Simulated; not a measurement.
# YSK2MoF5, r2SCAN: a self-consistent calculation at fixed positions

Program: an electronic-structure code (development build), plane waves with its own PAW datasets. The cell is a stack of two films. It was generated, and needn't be a real material.

## Input

Lengths are in Å, energies in eV and positions fractional. Keys for the starting density, mixing and convergence are left out.

```yaml
crystal:
  lattice:
    - [3.784481, 0.060145, -0.019099]
    - [0.090891, 5.744217, 0.007156]
    - [-0.04422, 0.010963, 8.639548]
  atoms:
    - { symbol: "Y", position: [0.85093, 0.110769, 0.107849] }
    - { symbol: S, position: [0.847333, 0.612577, 0.108075] }
    - { symbol: K, position: [0.209836, 0.523768, 0.840174] }
    - { symbol: K, position: [0.216153, 0.025079, 0.496646] }
    - { symbol: Mo, position: [0.708244, 0.51965, 0.497784] }
    - { symbol: F, position: [0.209255, 0.521519, 0.495278] }
    - { symbol: F, position: [0.722198, 0.742047, 0.642056] }
    - { symbol: F, position: [0.718431, 0.307358, 0.64753] }
    - { symbol: F, position: [0.713902, 0.301926, 0.340695] }
    - { symbol: F, position: [0.722723, 0.741623, 0.345687] }
kpoints:
  mp_grid: { grid: [5, 3, 2], shift: [0.0, 0.5, 0.0] }
magnetization:
  spin_polarized: false
scf:
  occupations: { method: gaussian, width: 0.0144 }
  lower_state_search: "off"
hamiltonian:
  pseudopotentials: { kind: paw }
  xc: r2scan
basis:
  ecutwfc: 500
```

## Result

- Free energy: -16870.2357 eV per cell, -1687.0236 eV per atom (its zero depends on the PAW datasets)
- Energy extrapolated to zero smearing: -16870.2347 eV per cell
- Valence electrons: 84
- k-points at the start of the run: 16
- Spin: not polarised

Electrons near each atom are the smooth valence density's integral over a sphere (radii in Å: Y 1.40, S 1.32, K 1.40, Mo 1.40, F 0.96). The spheres may overlap, only waves up to 11 Å⁻¹ are summed, and the values aren't ionic charges.

| Atom | Electrons |
|---|---|
| Y 1 | 8.71 |
| S 2 | 5.33 |
| K 3 | 7.91 |
| K 4 | 7.85 |
| Mo 5 | 14.80 |
| F 6 | 6.92 |
| F 7 | 6.87 |
| F 8 | 6.88 |
| F 9 | 6.85 |
| F 10 | 6.84 |

Long-wave Fourier components of the smooth valence density, as its integral over the cell times exp(-iG·r), in electrons:

| h k l | d, Å | Re | Im |
|---|---|---|---|
| 0 0 1 | 8.639 | -27.1 | -3.92 |
| 0 1 0 | 5.742 | -20.5 | 0.91 |
| 0 1 1 | 4.788 | 9.16 | -9.92 |
| 0 1 -1 | 4.776 | 13.3 | 4.22 |
| 0 0 2 | 4.320 | 14.7 | -5.14 |
| 1 0 0 | 3.783 | 3.08 | 23.2 |
| 1 0 -1 | 3.478 | -2.40 | -5.69 |
| 0 1 2 | 3.457 | -6.95 | -6.39 |
| 1 0 1 | 3.452 | 16.6 | -9.81 |
| 0 1 -2 | 3.447 | -2.00 | 7.96 |
| 1 1 0 | 3.206 | 2.70 | -5.86 |
| 1 -1 0 | 3.114 | 2.16 | -4.29 |
| 1 1 -1 | 3.013 | 4.77 | 14.7 |
| 1 1 1 | 2.999 | -2.75 | 10.5 |

This state isn't known to be the ground state.
